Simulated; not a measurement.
# Li2GeMg, PBE: a self-consistent calculation at fixed positions

Program: an electronic-structure code (development build), plane waves with its own PAW datasets. The cell is a known structure type with other elements put in, at an estimated volume. It was generated, and needn't be a real material.

## Input

Lengths are in Å, energies in eV and positions fractional. Keys for the starting density, mixing and convergence are left out.

```yaml
crystal:
  lattice:
    - [0.0, 3.04237, 3.04237]
    - [3.04237, 0.0, 3.04237]
    - [3.04237, 3.04237, 0.0]
  atoms:
    - { symbol: Li, position: [0.25, 0.25, 0.25] }
    - { symbol: Li, position: [0.5, 0.5, 0.5] }
    - { symbol: Ge, position: [0.0, 0.0, 0.0] }
    - { symbol: Mg, position: [0.75, 0.75, 0.75] }
kpoints:
  mp_grid: { grid: [5, 5, 5], shift: [0.0, 0.0, 0.0] }
magnetization:
  spin_polarized: false
scf:
  occupations: { method: fermi_dirac }
  lower_state_search: "off"
hamiltonian:
  pseudopotentials: { kind: paw }
  xc: pbe
basis:
  ecutwfc: 420
```

## Result

- Free energy: -6629.1791 eV per cell, -1657.2948 eV per atom (its zero depends on the PAW datasets)
- Energy extrapolated to zero smearing: -6629.1754 eV per cell
- Valence electrons: 30
- k-points at the start of the run: 10
- Spin: not polarised

Electrons near each atom are the smooth valence density's integral over a sphere (radii in Å: Li 1.40, Ge 1.40, Mg 1.40). The spheres may overlap, only waves up to 11 Å⁻¹ are summed, and the values aren't ionic charges.

| Atom | Electrons |
|---|---|
| Li 1 | 3.05 |
| Li 2 | 2.83 |
| Ge 3 | 13.15 |
| Mg 4 | 9.26 |

Long-wave Fourier components of the smooth valence density, as its integral over the cell times exp(-iG·r), in electrons:

| h k l | d, Å | Re | Im |
|---|---|---|---|
| 0 0 1 | 3.513 | 8.62 | 5.53 |
| 0 1 0 | 3.513 | 8.62 | 5.53 |
| 1 0 0 | 3.513 | 8.62 | 5.53 |
| 1 1 1 | 3.513 | 8.62 | -5.53 |
| 0 1 1 | 3.042 | 2.63 | 0.00 |
| 1 0 1 | 3.042 | 2.63 | 0.00 |
| 1 1 0 | 3.042 | 2.63 | 0.00 |
| 1 2 1 | 2.151 | 16.7 | 0.00 |
| 2 1 1 | 2.151 | 16.7 | 0.00 |
| 0 1 -1 | 2.151 | 16.7 | 0.00 |
| 1 0 -1 | 2.151 | 16.7 | 0.00 |
| 1 1 2 | 2.151 | 16.7 | 0.00 |
| 1 -1 0 | 2.151 | 16.7 | 0.00 |
| 0 1 2 | 1.835 | 5.27 | -4.01 |

This state isn't known to be the ground state.
